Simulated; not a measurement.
# S8Co2Ba2, r2SCAN: a self-consistent calculation at fixed positions

Program: an electronic-structure code (development build), plane waves with its own PAW datasets. The cell is a known structure type with other elements put in, at an estimated volume. It was generated, and needn't be a real material.

## Input

Lengths are in Å, energies in eV and positions fractional. Keys for the starting density, mixing and convergence are left out.

```yaml
crystal:
  lattice:
    - [-6.659977, 0.0, 0.0]
    - [0.0, 0.0, 4.791578]
    - [0.0, 8.323975, 2.395789]
  atoms:
    - { symbol: S, position: [0.6793, 0.5282, 0.9436] }
    - { symbol: S, position: [0.1793, 0.4718, 0.0564] }
    - { symbol: Co, position: [0.0, 0.58726, 0.82548] }
    - { symbol: Co, position: [0.5, 0.41274, 0.17452] }
    - { symbol: S, position: [0.9888, 0.0794, 0.8412] }
    - { symbol: S, position: [0.4888, 0.9206, 0.1588] }
    - { symbol: S, position: [0.2729, 0.6664, 0.6672] }
    - { symbol: S, position: [0.7729, 0.3336, 0.3328] }
    - { symbol: S, position: [0.8019, 0.6982, 0.6036] }
    - { symbol: S, position: [0.3019, 0.3018, 0.3964] }
    - { symbol: Ba, position: [0.5395, 0.14784, 0.70432] }
    - { symbol: Ba, position: [0.0395, 0.85216, 0.29568] }
kpoints:
  mp_grid: { grid: [3, 4, 2], shift: [0.0, 0.0, 0.0] }
magnetization:
  spin_polarized: false
scf:
  occupations: { method: fermi_dirac }
  lower_state_search: "off"
hamiltonian:
  pseudopotentials: { kind: paw }
  xc: r2scan
basis:
  ecutwfc: 500
```

## Result

- Free energy: -29444.0123 eV per cell, -2453.6677 eV per atom (its zero depends on the PAW datasets)
- Energy extrapolated to zero smearing: -29443.7135 eV per cell
- Valence electrons: 102
- k-points at the start of the run: 12
- Spin: not polarised

Electrons near each atom are the smooth valence density's integral over a sphere (radii in Å: S 1.32, Co 1.39, Ba 1.40). The spheres may overlap, only waves up to 11 Å⁻¹ are summed, and the values aren't ionic charges.

| Atom | Electrons |
|---|---|
| S 1 | 5.21 |
| S 2 | 5.21 |
| Co 3 | 16.91 |
| Co 4 | 16.91 |
| S 5 | 5.13 |
| S 6 | 5.13 |
| S 7 | 5.19 |
| S 8 | 5.19 |
| S 9 | 5.23 |
| S 10 | 5.23 |
| Ba 11 | 7.40 |
| Ba 12 | 7.40 |

Long-wave Fourier components of the smooth valence density, as its integral over the cell times exp(-iG·r), in electrons:

| h k l | d, Å | Re | Im |
|---|---|---|---|
| 0 0 1 | 8.324 | 12.0 | 0.00 |
| 1 0 1 | 5.200 | -3.94 | 21.4 |
| 1 0 -1 | 5.200 | 3.94 | -21.4 |
| 0 1 0 | 4.605 | -25.7 | 0.00 |
| 0 1 1 | 4.605 | -25.7 | 0.00 |
| 0 0 2 | 4.162 | -24.9 | 0.00 |
| 1 1 0 | 3.788 | 0.72 | 19.2 |
| 1 1 1 | 3.788 | -0.72 | -19.2 |
| 1 -1 0 | 3.788 | -0.72 | -19.2 |
| 1 -1 -1 | 3.788 | 0.72 | 19.2 |
| 0 1 2 | 3.627 | 0.57 | 0.00 |
| 0 1 -1 | 3.627 | 0.57 | 0.00 |
| 1 0 2 | 3.530 | -2.71 | 29.4 |
| 1 0 -2 | 3.530 | 2.71 | -29.4 |

This state isn't known to be the ground state.
